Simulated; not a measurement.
# OsO2K2Cl4, PBE: a self-consistent calculation at fixed positions

Program: an electronic-structure code (development build), plane waves with its own PAW datasets. The cell is strained, with displaced atoms. It was generated, and needn't be a real material.

## Input

Lengths are in Å, energies in eV and positions fractional. Keys for the starting density, mixing and convergence are left out.

```yaml
crystal:
  lattice:
    - [-3.516381, 3.664326, 4.534863]
    - [3.608903, -3.479116, 4.460818]
    - [3.494032, 3.456767, -4.386907]
  atoms:
    - { symbol: Os, position: [0.998859, 0.9982, 0.994069] }
    - { symbol: O, position: [0.196589, 0.207393, 0.991981] }
    - { symbol: O, position: [0.782331, 0.758796, 0.985926] }
    - { symbol: K, position: [0.72315, 0.228844, 0.46739] }
    - { symbol: K, position: [0.248162, 0.74152, 0.480614] }
    - { symbol: Cl, position: [0.226198, 0.237146, 0.455116] }
    - { symbol: Cl, position: [0.216292, 0.751009, 0.976597] }
    - { symbol: Cl, position: [0.772353, 0.778067, 0.518665] }
    - { symbol: Cl, position: [0.806918, 0.271441, 0.031463] }
kpoints:
  mp_grid: { grid: [3, 3, 4], shift: [0.5, 0.0, 0.0] }
magnetization:
  spin_polarized: false
scf:
  occupations: { method: gaussian, width: 0.0579 }
  lower_state_search: "off"
hamiltonian:
  pseudopotentials: { kind: paw }
  xc: pbe
basis:
  ecutwfc: 420
```

## Result

- Free energy: -19918.2989 eV per cell, -2213.1443 eV per atom (its zero depends on the PAW datasets)
- Energy extrapolated to zero smearing: -19918.2989 eV per cell
- Valence electrons: 74
- k-points at the start of the run: 19
- Spin: not polarised

Electrons near each atom are the smooth valence density's integral over a sphere (radii in Å: Os 1.40, O 0.95, K 1.40, Cl 1.28). The spheres may overlap, only waves up to 11 Å⁻¹ are summed, and the values aren't ionic charges.

| Atom | Electrons |
|---|---|
| Os 1 | 15.11 |
| O 2 | 5.53 |
| O 3 | 5.41 |
| K 4 | 7.79 |
| K 5 | 7.79 |
| Cl 6 | 6.28 |
| Cl 7 | 6.27 |
| Cl 8 | 6.25 |
| Cl 9 | 6.26 |

Long-wave Fourier components of the smooth valence density, as its integral over the cell times exp(-iG·r), in electrons:

| h k l | d, Å | Re | Im |
|---|---|---|---|
| 1 0 0 | 5.696 | 19.9 | 0.01 |
| 0 1 0 | 5.630 | 16.2 | 0.42 |
| 1 0 -1 | 5.516 | 18.6 | -0.52 |
| 0 1 -1 | 5.470 | 17.0 | -0.40 |
| 1 -1 0 | 5.044 | 9.73 | 0.15 |
| 0 0 1 | 5.010 | 9.77 | -2.20 |
| 1 1 -1 | 4.494 | 9.74 | -3.96 |
| 1 -1 1 | 3.558 | 14.9 | 1.55 |
| 1 -1 -1 | 3.551 | 14.0 | -3.35 |
| 1 1 0 | 3.421 | 12.1 | -0.02 |
| 2 0 -1 | 3.380 | 13.5 | -0.22 |
| 0 2 -1 | 3.332 | 11.8 | -1.61 |
| 1 1 -2 | 3.275 | 12.2 | -1.45 |
| 1 0 1 | 3.036 | 12.9 | 0.46 |

This state isn't known to be the ground state.
